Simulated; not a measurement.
# Sb2Sc3S8Tl, a composed functional: a self-consistent calculation at fixed positions

Program: an electronic-structure code (development build), plane waves with its own PAW datasets. The cell is a slab in vacuum. It was generated, and needn't be a real material.

## Input

Lengths are in Å, energies in eV and positions fractional. Keys for the starting density, mixing and convergence are left out.

```yaml
crystal:
  lattice:
    - [7.99916, 0.0, 0.0]
    - [0.207954, 6.30996, 0.0]
    - [0.0, 0.0, 15.515587]
  atoms:
    - { symbol: Sb, position: [0.212158, 0.407875, 0.39349] }
    - { symbol: Sb, position: [0.199627, 0.571948, 0.099763] }
    - { symbol: Sc, position: [0.225183, 0.002574, 0.257088] }
    - { symbol: Sc, position: [0.4663, 0.966768, 0.025928] }
    - { symbol: Sc, position: [0.978393, 0.986522, 0.025882] }
    - { symbol: S, position: [0.190717, 0.820944, 0.398162] }
    - { symbol: S, position: [0.245494, 0.240188, 0.104818] }
    - { symbol: S, position: [0.428811, 0.25616, 0.320812] }
    - { symbol: S, position: [0.970911, 0.228583, 0.327453] }
    - { symbol: S, position: [0.737075, 0.246203, 0.107694] }
    - { symbol: S, position: [0.700883, 0.789191, 0.401461] }
    - { symbol: S, position: [0.423884, 0.800011, 0.176558] }
    - { symbol: S, position: [0.952843, 0.75221, 0.170548] }
    - { symbol: Tl, position: [0.72421, 0.498511, 0.235874] }
kpoints:
  mp_grid: { grid: [3, 3, 1], shift: [0.5, 0.0, 0.0] }
magnetization:
  spin_polarized: false
scf:
  occupations: { method: fermi_dirac }
  lower_state_search: "off"
hamiltonian:
  pseudopotentials: { kind: paw }
  xc: { exchange: r2scan, correlation: pbesol }
basis:
  ecutwfc: 500
```

## Result

- Free energy: -38191.9863 eV per cell, -2727.9990 eV per atom (its zero depends on the PAW datasets)
- Energy extrapolated to zero smearing: -38191.7773 eV per cell
- Valence electrons: 124
- k-points at the start of the run: 5
- Spin: not polarised

Electrons near each atom are the smooth valence density's integral over a sphere (radii in Å: Sb 1.40, Sc 1.40, S 1.32, Tl 1.40). The spheres may overlap, only waves up to 11 Å⁻¹ are summed, and the values aren't ionic charges.

| Atom | Electrons |
|---|---|
| Sb 1 | 13.07 |
| Sb 2 | 13.28 |
| Sc 3 | 9.56 |
| Sc 4 | 9.21 |
| Sc 5 | 9.18 |
| S 6 | 5.21 |
| S 7 | 5.62 |
| S 8 | 5.44 |
| S 9 | 5.25 |
| S 10 | 5.21 |
| S 11 | 4.84 |
| S 12 | 5.40 |
| S 13 | 5.30 |
| Tl 14 | 11.14 |

Long-wave Fourier components of the smooth valence density, as its integral over the cell times exp(-iG·r), in electrons:

| h k l | d, Å | Re | Im |
|---|---|---|---|
| 0 0 1 | 15.516 | 21.5 | -79.4 |
| 1 0 0 | 7.995 | 8.04 | -27.0 |
| 0 0 2 | 7.758 | -1.91 | -7.68 |
| 1 0 1 | 7.107 | -15.4 | -3.96 |
| 1 0 -1 | 7.107 | 16.0 | 5.21 |
| 0 1 0 | 6.310 | 0.25 | 0.20 |
| 0 1 1 | 5.845 | 11.5 | 13.6 |
| 0 1 -1 | 5.845 | 15.2 | -1.63 |
| 1 0 2 | 5.567 | 5.71 | -6.81 |
| 1 0 -2 | 5.567 | -0.80 | -7.21 |
| 0 0 3 | 5.172 | 14.2 | -27.0 |
| 1 1 0 | 5.034 | -4.32 | -0.81 |
| 0 1 2 | 4.895 | 20.7 | 2.77 |
| 0 1 -2 | 4.895 | 1.85 | 4.30 |

This state isn't known to be the ground state.
